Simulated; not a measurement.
# Mn2Bi2Pd, PBE: a self-consistent calculation at fixed positions

Program: an electronic-structure code (development build), plane waves with its own PAW datasets. The cell is a known structure type with other elements put in, then strained and with its atoms displaced. It was generated, and needn't be a real material.

## Input

Lengths are in Å, energies in eV and positions fractional. Keys for the starting density, mixing and convergence are left out.

```yaml
crystal:
  lattice:
    - [4.506919, -0.031757, -0.004785]
    - [-2.280962, 3.885323, 0.058387]
    - [-0.007672, 0.103665, 6.983916]
  atoms:
    - { symbol: Mn, position: [0.339204, 0.670003, 0.37557] }
    - { symbol: Mn, position: [0.655293, 0.3356, 0.62826] }
    - { symbol: Bi, position: [0.341579, 0.661867, 0.763611] }
    - { symbol: Bi, position: [0.678162, 0.355038, 0.232332] }
    - { symbol: Pd, position: [0.002809, 0.005869, 0.008697] }
kpoints:
  mp_grid: { grid: [5, 5, 3], shift: [0.5, 0.5, 0.5] }
magnetization:
  spin_polarized: false
scf:
  occupations: { method: fermi_dirac }
  lower_state_search: "off"
hamiltonian:
  pseudopotentials: { kind: paw }
  xc: pbe
basis:
  ecutwfc: 420
```

## Result

- Free energy: -39558.9801 eV per cell, -7911.7960 eV per atom (its zero depends on the PAW datasets)
- Energy extrapolated to zero smearing: -39558.7639 eV per cell
- Valence electrons: 78
- k-points at the start of the run: 38
- Spin: not polarised

Electrons near each atom are the smooth valence density's integral over a sphere (radii in Å: Mn 1.40, Bi 1.40, Pd 1.40). The spheres may overlap, only waves up to 11 Å⁻¹ are summed, and the values aren't ionic charges.

| Atom | Electrons |
|---|---|
| Mn 1 | 14.18 |
| Mn 2 | 14.18 |
| Bi 3 | 12.91 |
| Bi 4 | 12.90 |
| Pd 5 | 17.04 |

Long-wave Fourier components of the smooth valence density, as its integral over the cell times exp(-iG·r), in electrons:

| h k l | d, Å | Re | Im |
|---|---|---|---|
| 0 0 1 | 6.982 | -0.43 | -0.63 |
| 1 -1 0 | 3.918 | -5.70 | -0.03 |
| 1 0 0 | 3.870 | -8.90 | 0.13 |
| 0 1 0 | 3.868 | -9.31 | 0.30 |
| 0 0 2 | 3.491 | -5.26 | -1.87 |
| 1 -1 -1 | 3.441 | 21.1 | 0.29 |
| 0 1 1 | 3.426 | 18.7 | -1.18 |
| 1 0 1 | 3.404 | 22.6 | -1.68 |
| 1 -1 1 | 3.393 | 17.2 | -0.03 |
| 1 0 -1 | 3.366 | 18.2 | 2.33 |
| 0 1 -1 | 3.342 | 20.0 | -0.62 |
| 0 1 2 | 2.630 | -0.65 | -0.98 |
| 1 -1 -2 | 2.628 | 35.3 | 2.07 |
| 1 0 2 | 2.609 | 34.8 | -1.72 |

This state isn't known to be the ground state.
